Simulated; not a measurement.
# Li2P2H4O4, PBE: a self-consistent calculation at fixed positions

Program: an electronic-structure code (development build), plane waves with its own PAW datasets. The cell is strained, with displaced atoms. It was generated, and needn't be a real material.

## Input

Lengths are in Å, energies in eV and positions fractional. Keys for the starting density, mixing and convergence are left out.

```yaml
crystal:
  lattice:
    - [0.01335, 5.16361, -0.065787]
    - [4.725299, -2.570046, 0.044796]
    - [2.057979, 0.082127, -5.910356]
  atoms:
    - { symbol: Li, position: [0.269167, 0.012037, 0.990581] }
    - { symbol: Li, position: [0.788035, 0.982458, 0.022998] }
    - { symbol: P, position: [0.845118, 0.660068, 0.723079] }
    - { symbol: P, position: [0.194187, 0.395467, 0.253195] }
    - { symbol: H, position: [0.701496, 0.724423, 0.572811] }
    - { symbol: H, position: [0.977773, 0.326507, 0.403823] }
    - { symbol: H, position: [0.285434, 0.284946, 0.450447] }
    - { symbol: H, position: [0.011133, 0.674946, 0.602327] }
    - { symbol: O, position: [0.924549, 0.84506, 0.865809] }
    - { symbol: O, position: [0.098916, 0.194265, 0.134932] }
    - { symbol: O, position: [0.676934, 0.300352, 0.840055] }
    - { symbol: O, position: [0.312984, 0.693858, 0.157655] }
kpoints:
  mp_grid: { grid: [4, 4, 3], shift: [0.0, 0.5, 0.5] }
magnetization:
  spin_polarized: false
scf:
  occupations: { method: fermi_dirac }
  lower_state_search: "off"
hamiltonian:
  pseudopotentials: { kind: paw }
  xc: pbe
basis:
  ecutwfc: 420
```

## Result

- Free energy: -4254.8371 eV per cell, -354.5698 eV per atom (its zero depends on the PAW datasets)
- Energy extrapolated to zero smearing: -4254.8371 eV per cell
- Valence electrons: 44
- k-points at the start of the run: 24
- Spin: not polarised

Electrons near each atom are the smooth valence density's integral over a sphere (radii in Å: Li 1.40, P 1.39, H 0.66, O 0.95). The spheres may overlap, only waves up to 11 Å⁻¹ are summed, and the values aren't ionic charges.

| Atom | Electrons |
|---|---|
| Li 1 | 3.94 |
| Li 2 | 4.29 |
| P 3 | 8.19 |
| P 4 | 9.79 |
| H 5 | 0.89 |
| H 6 | 0.92 |
| H 7 | 0.79 |
| H 8 | 1.09 |
| O 9 | 6.03 |
| O 10 | 6.10 |
| O 11 | 5.79 |
| O 12 | 6.12 |

Long-wave Fourier components of the smooth valence density, as its integral over the cell times exp(-iG·r), in electrons:

| h k l | d, Å | Re | Im |
|---|---|---|---|
| 0 0 1 | 5.914 | 14.7 | -0.07 |
| 1 -1 0 | 4.478 | 4.75 | 0.41 |
| 0 1 0 | 4.473 | 0.86 | -0.13 |
| 1 0 0 | 4.464 | 8.91 | -1.13 |
| 0 1 1 | 4.308 | 2.91 | 0.97 |
| 1 0 1 | 3.930 | -14.0 | -0.54 |
| 1 -1 -1 | 3.840 | -14.3 | -0.14 |
| 1 -1 1 | 3.350 | 15.6 | 0.75 |
| 1 0 -1 | 3.283 | 17.0 | -1.07 |
| 0 1 -1 | 3.112 | 8.67 | -1.62 |
| 0 0 2 | 2.957 | -2.69 | -0.94 |
| 0 1 2 | 2.949 | 8.76 | 0.89 |
| 1 0 2 | 2.707 | -9.53 | -0.13 |
| 1 1 1 | 2.669 | -0.64 | 1.13 |

This state isn't known to be the ground state.
